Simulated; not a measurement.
# O8W2CuLi2, PBE: a self-consistent calculation at fixed positions

Program: an electronic-structure code (development build), plane waves with its own PAW datasets. The cell is strained, with displaced atoms. It was generated, and needn't be a real material.

## Input

Lengths are in Å, energies in eV and positions fractional. Keys for the starting density, mixing and convergence are left out.

```yaml
crystal:
  lattice:
    - [4.984875, -0.003684, 0.105518]
    - [2.236633, 5.147161, 0.003084]
    - [0.529568, 1.943957, 5.458533]
  atoms:
    - { symbol: O, position: [0.271202, 0.256987, 0.096001] }
    - { symbol: O, position: [0.734708, 0.736715, 0.909041] }
    - { symbol: W, position: [0.275155, 0.963971, 0.334797], spin: 1.0 }
    - { symbol: W, position: [0.725573, 0.029699, 0.646026], spin: -1.0 }
    - { symbol: Cu, position: [0.508943, 0.499608, 0.001087], spin: -1.0 }
    - { symbol: O, position: [0.879991, 0.195606, 0.367045] }
    - { symbol: O, position: [0.150373, 0.793378, 0.637481] }
    - { symbol: Li, position: [0.968149, 0.575123, 0.22462] }
    - { symbol: Li, position: [0.05374, 0.442566, 0.763522] }
    - { symbol: O, position: [0.256481, 0.744011, 0.183233] }
    - { symbol: O, position: [0.75925, 0.217264, 0.835817] }
    - { symbol: O, position: [0.670672, 0.775967, 0.430302] }
    - { symbol: O, position: [0.338644, 0.192967, 0.584881] }
kpoints:
  mp_grid: { grid: [4, 4, 4], shift: [0.0, 0.0, 0.0] }
magnetization:
  spin_polarized: true
scf:
  occupations: { method: fermi_dirac }
hamiltonian:
  pseudopotentials: { kind: paw }
  xc: pbe
basis:
  ecutwfc: 420
```

## Result

- Free energy: -32347.9534 eV per cell, -2488.3041 eV per atom (its zero depends on the PAW datasets)
- Energy extrapolated to zero smearing: -32347.9444 eV per cell
- Valence electrons: 101
- k-points at the start of the run: 36
- Spin: collinear
- Total spin moment of the cell: about -1.0 μB

Electrons near each atom are the smooth valence density's integral over a sphere (radii in Å: O 0.95, W 1.40, Cu 1.40, Li 1.40). The spheres may overlap, only waves up to 11 Å⁻¹ are summed, and the values aren't ionic charges. The spin moments are the program's own, from other spheres that don't overlap.

| Atom | Electrons | Spin moment, μB |
|---|---|---|
| O 1 | 5.87 | -0.05 |
| O 2 | 5.82 | -0.08 |
| W 3 | 14.14 | -0.01 |
| W 4 | 13.98 | -0.01 |
| Cu 5 | 18.60 | -0.60 |
| O 6 | 5.92 | -0.01 |
| O 7 | 5.86 | -0.01 |
| Li 8 | 3.37 | 0.00 |
| Li 9 | 3.20 | 0.00 |
| O 10 | 5.80 | -0.05 |
| O 11 | 5.73 | -0.07 |
| O 12 | 5.75 | -0.02 |
| O 13 | 5.79 | -0.02 |

Long-wave Fourier components of the smooth valence density, as its integral over the cell times exp(-iG·r), in electrons:

| h k l | d, Å | Re | Im |
|---|---|---|---|
| 0 0 1 | 5.463 | 2.78 | -0.66 |
| 0 1 0 | 4.864 | 5.53 | 1.14 |
| 1 0 0 | 4.572 | -14.7 | 0.15 |
| 0 1 1 | 4.425 | -26.4 | -0.05 |
| 1 1 0 | 4.247 | 12.4 | -0.85 |
| 1 1 1 | 3.873 | -4.58 | -1.12 |
| 1 0 -1 | 3.559 | 3.03 | 0.78 |
| 1 0 1 | 3.455 | -30.9 | 0.62 |
| 0 1 -1 | 3.155 | -31.8 | -1.46 |
| 1 1 -1 | 2.998 | 27.1 | 0.60 |
| 1 -1 0 | 2.831 | 8.23 | 0.23 |
| 0 1 2 | 2.807 | -17.2 | -0.64 |
| 1 -1 -1 | 2.761 | 21.8 | -0.74 |
| 0 0 2 | 2.731 | 7.63 | -0.99 |

This state isn't known to be the ground state.
